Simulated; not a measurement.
# Ni4C2, r2SCAN: a self-consistent calculation at fixed positions

Program: an electronic-structure code (development build), plane waves with its own PAW datasets. The cell is a known structure type with other elements put in, then strained and with its atoms displaced. It was generated, and needn't be a real material.

## Input

Lengths are in Å, energies in eV and positions fractional. Keys for the starting density, mixing and convergence are left out.

```yaml
crystal:
  lattice:
    - [2.825623, -0.000128, -0.001483]
    - [-0.000196, 4.307895, 0.007734]
    - [-0.002238, 0.007602, 4.257855]
  atoms:
    - { symbol: Ni, position: [0.01237, 0.350927, 0.2515] }
    - { symbol: Ni, position: [0.489431, 0.156852, 0.754728] }
    - { symbol: Ni, position: [0.998896, 0.64971, 0.749118] }
    - { symbol: Ni, position: [0.497927, 0.84995, 0.246539] }
    - { symbol: C, position: [0.999128, 0.002271, 0.998721] }
    - { symbol: C, position: [0.498695, 0.500222, 0.503159] }
kpoints:
  mp_grid: { grid: [6, 4, 4], shift: [0.0, 0.0, 0.5] }
magnetization:
  spin_polarized: false
scf:
  occupations: { method: cold, width: 0.1538 }
  lower_state_search: "off"
hamiltonian:
  pseudopotentials: { kind: paw }
  xc: r2scan
basis:
  ecutwfc: 500
```

## Result

- Free energy: -23882.9734 eV per cell, -3980.4956 eV per atom (its zero depends on the PAW datasets)
- Energy extrapolated to zero smearing: -23882.9735 eV per cell
- Valence electrons: 80
- k-points at the start of the run: 48
- Spin: not polarised

Electrons near each atom are the smooth valence density's integral over a sphere (radii in Å: Ni 1.38, C 1.06). The spheres may overlap, only waves up to 11 Å⁻¹ are summed, and the values aren't ionic charges.

| Atom | Electrons |
|---|---|
| Ni 1 | 18.77 |
| Ni 2 | 18.83 |
| Ni 3 | 18.79 |
| Ni 4 | 18.76 |
| C 5 | 4.34 |
| C 6 | 4.35 |

Long-wave Fourier components of the smooth valence density, as its integral over the cell times exp(-iG·r), in electrons:

| h k l | d, Å | Re | Im |
|---|---|---|---|
| 0 1 0 | 4.308 | -0.65 | -0.38 |
| 0 0 1 | 4.258 | 0.57 | 0.08 |
| 0 1 1 | 3.034 | 5.58 | -0.56 |
| 0 1 -1 | 3.023 | 4.78 | 0.38 |
| 1 0 0 | 2.826 | -0.01 | -2.01 |
| 1 -1 0 | 2.363 | -22.8 | -0.30 |
| 1 1 0 | 2.363 | -25.5 | 0.29 |
| 1 0 -1 | 2.356 | 2.97 | -0.04 |
| 1 0 1 | 2.353 | 2.21 | 0.05 |
| 0 2 0 | 2.154 | -11.6 | 0.32 |
| 0 0 2 | 2.129 | -41.2 | 0.22 |
| 1 -1 -1 | 2.068 | -36.2 | -0.66 |
| 1 1 1 | 2.067 | -34.4 | 0.42 |
| 1 1 -1 | 2.065 | 33.9 | -0.28 |

This state isn't known to be the ground state.
